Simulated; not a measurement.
# Bi2O4Br2Sr2, PBE: a self-consistent calculation at fixed positions

Program: an electronic-structure code (development build), plane waves with its own PAW datasets. The cell matches entry 1533333 of the Crystallography Open Database, at 0.981 times its volume per atom.

## Input

Lengths are in Å, energies in eV and positions fractional. Keys for the starting density, mixing and convergence are left out.

```yaml
crystal:
  lattice:
    - [5.729912, 0.0, 0.0]
    - [2.864956, -6.370399, 0.0]
    - [0.0, 0.0, -5.609107]
  atoms:
    - { symbol: Bi, position: [0.0796, 0.8408, 0.75] }
    - { symbol: Bi, position: [0.9204, 0.1592, 0.25] }
    - { symbol: O, position: [0.247, 0.0, 0.0] }
    - { symbol: O, position: [0.753, 0.0, 0.5] }
    - { symbol: O, position: [0.753, 0.0, 0.0] }
    - { symbol: O, position: [0.247, 0.0, 0.5] }
    - { symbol: Br, position: [0.7456, 0.5088, 0.75] }
    - { symbol: Br, position: [0.2544, 0.4912, 0.25] }
    - { symbol: Sr, position: [0.3943, 0.2114, 0.75] }
    - { symbol: Sr, position: [0.6057, 0.7886, 0.25] }
kpoints:
  mp_grid: { grid: [4, 3, 3], shift: [0.0, 0.0, 0.0] }
magnetization:
  spin_polarized: false
scf:
  occupations: { method: fermi_dirac }
  lower_state_search: "off"
hamiltonian:
  pseudopotentials: { kind: paw }
  xc: pbe
basis:
  ecutwfc: 420
```

## Result

- Free energy: -39726.8973 eV per cell, -3972.6897 eV per atom (its zero depends on the PAW datasets)
- Energy extrapolated to zero smearing: -39726.8973 eV per cell
- Valence electrons: 88
- k-points at the start of the run: 14
- Spin: not polarised

Electrons near each atom are the smooth valence density's integral over a sphere (radii in Å: Bi 1.40, O 0.95, Br 1.40, Sr 1.40). The spheres may overlap, only waves up to 11 Å⁻¹ are summed, and the values aren't ionic charges.

| Atom | Electrons |
|---|---|
| Bi 1 | 12.77 |
| Bi 2 | 12.77 |
| O 3 | 5.67 |
| O 4 | 5.67 |
| O 5 | 5.67 |
| O 6 | 5.67 |
| Br 7 | 6.10 |
| Br 8 | 6.10 |
| Sr 9 | 8.13 |
| Sr 10 | 8.13 |

Long-wave Fourier components of the smooth valence density, as the integral over the cell of the density times exp(-iG·r), in electrons:

| h k l | d, Å | Re | Im |
|---|---|---|---|
| 0 1 0 | 6.370 | 28.8 | 0.00 |
| 1 0 0 | 5.226 | 8.89 | 0.00 |
| 1 1 0 | 5.226 | 8.89 | 0.00 |
| 0 1 1 | 4.210 | -5.49 | 0.00 |
| 0 1 -1 | 4.210 | 5.49 | 0.00 |
| 1 0 1 | 3.824 | 8.41 | 0.00 |
| 1 0 -1 | 3.824 | -8.41 | 0.00 |
| 1 1 1 | 3.824 | -8.41 | 0.00 |
| 1 1 -1 | 3.824 | 8.41 | 0.00 |
| 1 2 0 | 3.412 | 6.36 | 0.00 |
| 1 -1 0 | 3.412 | 6.36 | 0.00 |
| 0 2 0 | 3.185 | 9.25 | 0.00 |
| 1 2 1 | 2.915 | -28.9 | 0.00 |
| 1 2 -1 | 2.915 | 28.9 | 0.00 |

This state isn't known to be the ground state.
